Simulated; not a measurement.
# In2Ru3S2, BLYP: a self-consistent calculation at fixed positions

Program: an electronic-structure code (development build), plane waves with its own PAW datasets. The cell is a known structure type with other elements put in, then strained and with its atoms displaced. It was generated, and needn't be a real material.

## Input

Lengths are in Å, energies in eV and positions fractional. Keys for the starting density, mixing and convergence are left out.

```yaml
crystal:
  lattice:
    - [0.024116, -3.1146, 4.530018]
    - [2.68354, -1.650711, -4.512426]
    - [3.023329, 1.610269, 4.514629]
  atoms:
    - { symbol: In, position: [0.005067, 0.99744, 0.985559] }
    - { symbol: Ru, position: [0.997023, 0.501968, 0.492926] }
    - { symbol: Ru, position: [0.484631, 0.999549, 0.505695] }
    - { symbol: Ru, position: [0.000687, 0.000491, 0.496085] }
    - { symbol: S, position: [0.706195, 0.260188, 0.836114] }
    - { symbol: S, position: [0.285596, 0.72909, 0.18124] }
    - { symbol: In, position: [0.515078, 0.512954, 0.480067] }
kpoints:
  mp_grid: { grid: [4, 4, 4], shift: [0.5, 0.0, 0.5] }
magnetization:
  spin_polarized: false
scf:
  occupations: { method: fermi_dirac }
  lower_state_search: "off"
hamiltonian:
  pseudopotentials: { kind: paw }
  xc: blyp
basis:
  ecutwfc: 420
```

## Result

- Free energy: -30717.9869 eV per cell, -4388.2838 eV per atom (its zero depends on the PAW datasets)
- Energy extrapolated to zero smearing: -30717.8763 eV per cell
- Valence electrons: 86
- k-points at the start of the run: 32
- Spin: not polarised

Electrons near each atom are the smooth valence density's integral over a sphere (radii in Å: In 1.40, Ru 1.40, S 1.32). The spheres may overlap, only waves up to 11 Å⁻¹ are summed, and the values aren't ionic charges.

| Atom | Electrons |
|---|---|
| In 1 | 11.52 |
| Ru 2 | 15.61 |
| Ru 3 | 15.70 |
| Ru 4 | 15.60 |
| S 5 | 5.76 |
| S 6 | 6.04 |
| In 7 | 11.62 |

Long-wave Fourier components of the smooth valence density, as its integral over the cell times exp(-iG·r), in electrons:

| h k l | d, Å | Re | Im |
|---|---|---|---|
| 0 0 1 | 4.683 | -34.5 | -0.98 |
| 0 1 0 | 4.530 | 11.9 | 1.10 |
| 1 -1 1 | 4.519 | 11.5 | 0.79 |
| 1 0 0 | 4.469 | 10.7 | -0.48 |
| 1 0 1 | 3.974 | -0.63 | 0.76 |
| 1 -1 0 | 3.942 | -0.31 | -2.01 |
| 0 1 -1 | 3.901 | -0.41 | -3.98 |
| 0 1 1 | 2.852 | 9.09 | 1.36 |
| 1 -1 2 | 2.831 | 8.71 | 1.30 |
| 1 0 -1 | 2.795 | 8.18 | -0.43 |
| 1 -2 1 | 2.752 | 9.25 | 0.53 |
| 2 -1 1 | 2.748 | 9.40 | -0.71 |
| 1 1 0 | 2.740 | 9.20 | -2.07 |
| 1 0 2 | 2.442 | 5.29 | 1.12 |

This state isn't known to be the ground state.
